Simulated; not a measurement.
# Ag2Se4Ru2, PBEsol +U with spin-orbit coupling: a self-consistent calculation at fixed positions

Program: an electronic-structure code (development build), plane waves with its own PAW datasets. The cell is a known structure type with other elements put in, at an estimated volume. It was generated, and needn't be a real material.

## Input

Lengths are in Å, energies in eV and positions fractional. Keys for the starting density, mixing and convergence are left out.

```yaml
crystal:
  lattice:
    - [0.0, 5.98969658, 0.0]
    - [5.98969658, 0.0, 0.0]
    - [2.99484879, 2.99484879, -5.40541]
  atoms:
    - { symbol: Ag, position: [0.0, 0.0, 0.0] }
    - { symbol: Ag, position: [0.75, 0.25, 0.5] }
    - { symbol: Se, position: [0.375, 0.395, 0.75] }
    - { symbol: Se, position: [0.605, 0.125, 0.25] }
    - { symbol: Se, position: [0.875, 0.855, 0.75] }
    - { symbol: Se, position: [0.145, 0.625, 0.25] }
    - { symbol: Ru, position: [0.5, 0.5, 0.0], spin: 2, spin_axis: [0.43612, 0.43612, -0.78715] }
    - { symbol: Ru, position: [0.25, 0.75, 0.5], spin: 2, spin_axis: [0.43612, 0.43612, -0.78715] }
kpoints:
  mp_grid: { grid: [4, 4, 4], shift: [0.0, 0.0, 0.0] }
magnetization:
  noncollinear: true
  spin_orbit: true
scf:
  occupations: { method: fermi_dirac }
hamiltonian:
  pseudopotentials: { kind: paw_fr }
  xc: pbesol
  hubbard:
    projectors: all-electron-ortho-atomic
    sites: [{ species: Ru, l: d, u_eff: 1.74 }]
basis:
  ecutwfc: 420
```

## Result

- Free energy: -48378.2239 eV per cell, -6047.2780 eV per atom (its zero depends on the PAW datasets)
- Energy extrapolated to zero smearing: -48378.1325 eV per cell
- Valence electrons: 134
- k-points at the start of the run: 36
- Spin: spinor wavefunctions
- Total spin moment of the cell: about (0.0, 0.0, 0.0) μB

Electrons near each atom are the smooth valence density's integral over a sphere (radii in Å: Ag 1.40, Se 1.40, Ru 1.40). The spheres may overlap, only waves up to 11 Å⁻¹ are summed, and the values aren't ionic charges. The spin moments are the program's own, under a smooth weight round each atom that overlaps its neighbours', so an atom can show some of a neighbour's spin and they needn't add up to the total.

| Atom | Electrons | Spin moment (x, y, z), μB |
|---|---|---|
| Ag 1 | 18.11 | 0.00, 0.00, 0.00 |
| Ag 2 | 18.11 | 0.00, 0.00, 0.00 |
| Se 3 | 15.12 | 0.00, 0.00, 0.00 |
| Se 4 | 15.12 | 0.00, 0.00, 0.00 |
| Se 5 | 15.12 | 0.00, 0.00, 0.00 |
| Se 6 | 15.12 | 0.00, 0.00, 0.00 |
| Ru 7 | 15.09 | 0.01, 0.01, -0.01 |
| Ru 8 | 15.09 | 0.01, 0.01, -0.01 |

Eigenvalues of the Hubbard occupation matrices (spin and orbital together):

- Ru 7 4d: 0.57 0.57 0.62 0.63 0.64 0.64 0.90 0.90 0.92 0.92
- Ru 8 4d: 0.57 0.57 0.62 0.63 0.64 0.64 0.90 0.90 0.92 0.92

Long-wave Fourier components of the smooth valence density, as its integral over the cell times exp(-iG·r), in electrons:

| h k l | d, Å | Re | Im |
|---|---|---|---|
| 0 1 1 | 5.239 | 0.57 | 0.57 |
| 1 0 1 | 5.239 | 0.57 | -0.57 |
| 0 1 0 | 5.239 | 0.57 | -0.57 |
| 1 0 0 | 5.239 | 0.57 | 0.57 |
| 1 1 2 | 3.334 | 48.0 | -45.8 |
| 1 -1 1 | 3.334 | 48.0 | 45.8 |
| 1 -1 -1 | 3.334 | 48.0 | -45.8 |
| 1 1 0 | 3.334 | 48.0 | 45.8 |
| 0 1 2 | 3.088 | 4.98 | -4.98 |
| 1 0 2 | 3.088 | 4.98 | 4.98 |
| 0 1 -1 | 3.088 | 4.98 | 4.98 |
| 1 0 -1 | 3.088 | 4.98 | -4.98 |
| 0 2 1 | 2.995 | 1.85 | 0.00 |
| 2 0 1 | 2.995 | 1.85 | 0.00 |

This state isn't known to be the ground state.
